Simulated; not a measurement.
# Er2Ni2Sb, r2SCAN: a self-consistent calculation at fixed positions

Program: an electronic-structure code (development build), plane waves with its own PAW datasets. The cell is a crystal's, with a point defect. It was generated, and needn't be a real material.

## Input

Lengths are in Å, energies in eV and positions fractional. Keys for the starting density, mixing and convergence are left out.

```yaml
crystal:
  lattice:
    - [-3.199425, 6.413691, 3.217283]
    - [3.209178, 0.001472, 3.224091]
    - [3.214026, 3.215834, -0.003376]
  atoms:
    - { symbol: Er, position: [0.249971, 0.74068, 0.500631] }
    - { symbol: Er, position: [0.761677, 0.238144, 0.503738] }
    - { symbol: Ni, position: [0.126039, 0.379341, 0.26467] }
    - { symbol: Ni, position: [0.607274, 0.85996, 0.257318] }
    - { symbol: Sb, position: [0.512091, 0.497891, 0.013759] }
kpoints:
  mp_grid: { grid: [3, 5, 5], shift: [0.0, 0.5, 0.0] }
magnetization:
  spin_polarized: false
scf:
  occupations: { method: fermi_dirac }
  lower_state_search: standard
hamiltonian:
  pseudopotentials: { kind: paw }
  xc: r2scan
basis:
  ecutwfc: 500
```

## Result

- Free energy: -42383.7082 eV per cell, -8476.7416 eV per atom (its zero depends on the PAW datasets)
- Energy extrapolated to zero smearing: -42383.2854 eV per cell
- Valence electrons: 95
- k-points at the start of the run: 38
- Spin: not polarised

Electrons near each atom are the smooth valence density's integral over a sphere (radii in Å: Er 1.40, Ni 1.38, Sb 1.40). The spheres may overlap, only waves up to 11 Å⁻¹ are summed, and the values aren't ionic charges.

| Atom | Electrons |
|---|---|
| Er 1 | 19.99 |
| Er 2 | 19.95 |
| Ni 3 | 17.48 |
| Ni 4 | 17.63 |
| Sb 5 | 13.23 |

Long-wave Fourier components of the smooth valence density, as its integral over the cell times exp(-iG·r), in electrons:

| h k l | d, Å | Re | Im |
|---|---|---|---|
| 1 0 0 | 7.411 | -13.4 | -0.53 |
| 0 1 0 | 3.886 | -11.8 | 1.12 |
| 1 0 1 | 3.879 | -13.8 | 3.59 |
| 0 1 1 | 3.875 | -8.69 | 2.57 |
| 0 0 1 | 3.718 | -24.4 | -30.3 |
| 1 1 1 | 3.713 | -22.9 | 27.6 |
| 1 -1 0 | 3.711 | -22.7 | 32.3 |
| 2 0 0 | 3.706 | -19.0 | -28.8 |
| 1 1 0 | 3.224 | 11.8 | -2.12 |
| 2 0 1 | 3.211 | 11.3 | -5.87 |
| 1 -1 -1 | 3.209 | 11.5 | -5.24 |
| 1 0 -1 | 2.954 | -8.66 | -0.64 |
| 2 1 1 | 2.951 | -6.46 | -1.57 |
| 2 -1 0 | 2.943 | -9.64 | 0.75 |

This state isn't known to be the ground state.
